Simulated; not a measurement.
# F12Ga2Ba, revPBE: a self-consistent calculation at fixed positions

Program: an electronic-structure code (development build), plane waves with its own PAW datasets. The cell is a known structure type with other elements put in, then strained and with its atoms displaced. It was generated, and needn't be a real material.

## Input

Lengths are in Å, energies in eV and positions fractional. Keys for the starting density, mixing and convergence are left out.

```yaml
crystal:
  lattice:
    - [4.806072, 0.034092, 0.037941]
    - [-2.195739, 4.521942, -0.081095]
    - [-1.471695, -3.329951, 7.895732]
  atoms:
    - { symbol: F, position: [0.300209, 0.861988, 0.513483] }
    - { symbol: Ga, position: [0.899865, 0.618134, 0.396681] }
    - { symbol: Ga, position: [0.578149, 0.265889, 0.891481] }
    - { symbol: F, position: [0.17698, 0.013131, 0.77212] }
    - { symbol: F, position: [0.795913, 0.852986, 0.512862] }
    - { symbol: F, position: [0.475944, 0.496644, 0.01922] }
    - { symbol: F, position: [0.63271, 0.480874, 0.768324] }
    - { symbol: F, position: [0.6834, 0.033901, 0.770216] }
    - { symbol: F, position: [0.999006, 0.380852, 0.270055] }
    - { symbol: F, position: [0.504208, 0.380912, 0.271048] }
    - { symbol: F, position: [0.518795, 0.047136, 0.02198] }
    - { symbol: F, position: [0.951861, 0.83493, 0.269822] }
    - { symbol: F, position: [0.981373, 0.515631, 0.021023] }
    - { symbol: Ba, position: [0.000341, 0.003001, 0.004806] }
    - { symbol: F, position: [0.851908, 0.404571, 0.516839] }
kpoints:
  mp_grid: { grid: [5, 4, 3], shift: [0.0, 0.5, 0.5] }
magnetization:
  spin_polarized: false
scf:
  occupations: { method: fermi_dirac }
  lower_state_search: "off"
hamiltonian:
  pseudopotentials: { kind: paw }
  xc: revpbe
basis:
  ecutwfc: 420
```

## Result

- Free energy: -23233.4716 eV per cell, -1548.8981 eV per atom (its zero depends on the PAW datasets)
- Energy extrapolated to zero smearing: -23233.1356 eV per cell
- Valence electrons: 120
- k-points at the start of the run: 30
- Spin: not polarised

Electrons near each atom are the smooth valence density's integral over a sphere (radii in Å: F 0.96, Ga 1.40, Ba 1.40). The spheres may overlap, only waves up to 11 Å⁻¹ are summed, and the values aren't ionic charges.

| Atom | Electrons |
|---|---|
| F 1 | 6.65 |
| Ga 2 | 17.14 |
| Ga 3 | 16.87 |
| F 4 | 6.78 |
| F 5 | 6.70 |
| F 6 | 6.83 |
| F 7 | 6.76 |
| F 8 | 6.79 |
| F 9 | 6.75 |
| F 10 | 6.74 |
| F 11 | 6.81 |
| F 12 | 6.69 |
| F 13 | 6.81 |
| Ba 14 | 7.63 |
| F 15 | 6.68 |

Long-wave Fourier components of the smooth valence density, as its integral over the cell times exp(-iG·r), in electrons:

| h k l | d, Å | Re | Im |
|---|---|---|---|
| 0 0 1 | 7.860 | 7.93 | -0.71 |
| 0 1 -1 | 4.494 | -5.88 | -38.0 |
| 1 0 -1 | 4.254 | -16.4 | 14.3 |
| 0 1 0 | 4.159 | -6.81 | -4.31 |
| 1 -1 0 | 4.146 | -4.64 | -32.8 |
| 1 0 0 | 4.091 | 3.96 | 22.9 |
| 0 0 2 | 3.930 | 10.2 | 20.5 |
| 1 -1 1 | 3.764 | 4.09 | -1.26 |
| 0 1 -2 | 3.686 | -6.01 | 16.1 |
| 1 -1 -1 | 3.576 | 1.90 | 3.34 |
| 1 0 -2 | 3.468 | 10.7 | 1.15 |
| 1 0 1 | 3.217 | -20.3 | -22.3 |
| 0 1 1 | 3.187 | 10.5 | -3.92 |
| 1 -1 2 | 2.945 | 3.68 | 0.04 |

This state isn't known to be the ground state.
